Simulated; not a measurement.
# Sn6Pt4, r2SCAN: a self-consistent calculation at fixed positions

Program: an electronic-structure code (development build), plane waves with its own PAW datasets. The cell is a slab in vacuum. It was generated, and needn't be a real material.

## Input

Lengths are in Å, energies in eV and positions fractional. Keys for the starting density, mixing and convergence are left out.

```yaml
crystal:
  lattice:
    - [4.289285, 0.0, 0.0]
    - [2.156088, -3.729968, 0.0]
    - [0.0, 0.0, 28.26204646]
  atoms:
    - { symbol: Sn, position: [0.030374, 0.98508, 0.30075671] }
    - { symbol: Sn, position: [0.915365, 0.057541, 0.52561927] }
    - { symbol: Pt, position: [0.292423, 0.392043, 0.69924329] }
    - { symbol: Pt, position: [0.659888, 0.657859, 0.47386596] }
    - { symbol: Pt, position: [0.330428, 0.366839, 0.3614866] }
    - { symbol: Pt, position: [0.56982, 0.691571, 0.57072137] }
    - { symbol: Sn, position: [0.247526, 0.437729, 0.6024154] }
    - { symbol: Sn, position: [0.606113, 0.659476, 0.3902198] }
    - { symbol: Sn, position: [0.30683, 0.390641, 0.44763828] }
    - { symbol: Sn, position: [0.607067, 0.675603, 0.66170836] }
kpoints:
  mp_grid: { grid: [5, 5, 1], shift: [0.0, 0.0, 0.0] }
magnetization:
  spin_polarized: false
scf:
  occupations: { method: cold, width: 0.1286 }
  lower_state_search: "off"
hamiltonian:
  pseudopotentials: { kind: paw }
  xc: r2scan
efield:
  axis: 3
  dipole_correction: true
  amplitude: -0.122
basis:
  ecutwfc: 500
```

## Result

- Free energy: -86376.9060 eV per cell, -8637.6906 eV per atom (its zero depends on the PAW datasets)
- Energy extrapolated to zero smearing: -86376.9061 eV per cell
- Valence electrons: 156
- k-points at the start of the run: 13
- Spin: not polarised

Electrons near each atom are the smooth valence density's integral over a sphere (radii in Å: Sn 1.40, Pt 1.40). The spheres may overlap, only waves up to 11 Å⁻¹ are summed, and the values aren't ionic charges.

| Atom | Electrons |
|---|---|
| Sn 1 | 12.02 |
| Sn 2 | 12.34 |
| Pt 3 | 16.97 |
| Pt 4 | 17.53 |
| Pt 5 | 17.40 |
| Pt 6 | 17.44 |
| Sn 7 | 12.59 |
| Sn 8 | 12.86 |
| Sn 9 | 12.75 |
| Sn 10 | 12.46 |

Long-wave Fourier components of the smooth valence density, as its integral over the cell times exp(-iG·r), in electrons:

| h k l | d, Å | Re | Im |
|---|---|---|---|
| 0 0 1 | 28.262 | -111 | 3.94 |
| 0 0 2 | 14.131 | 23.7 | -0.86 |
| 0 0 3 | 9.421 | 25.4 | -5.33 |
| 0 0 4 | 7.066 | -13.9 | 4.75 |
| 0 0 5 | 5.652 | -11.6 | 3.93 |
| 0 0 6 | 4.710 | 9.33 | -9.67 |
| 0 0 7 | 4.037 | 9.88 | 2.07 |
| 0 1 0 | 3.730 | -37.7 | 9.59 |
| 1 1 0 | 3.723 | -6.38 | -0.97 |
| 1 0 0 | 3.713 | -28.8 | -10.9 |
| 0 1 1 | 3.698 | 24.7 | -26.2 |
| 0 1 -1 | 3.698 | 31.9 | 2.76 |
| 1 1 1 | 3.692 | 5.98 | -3.92 |
| 1 1 -1 | 3.692 | 5.58 | 17.8 |

This state isn't known to be the ground state.
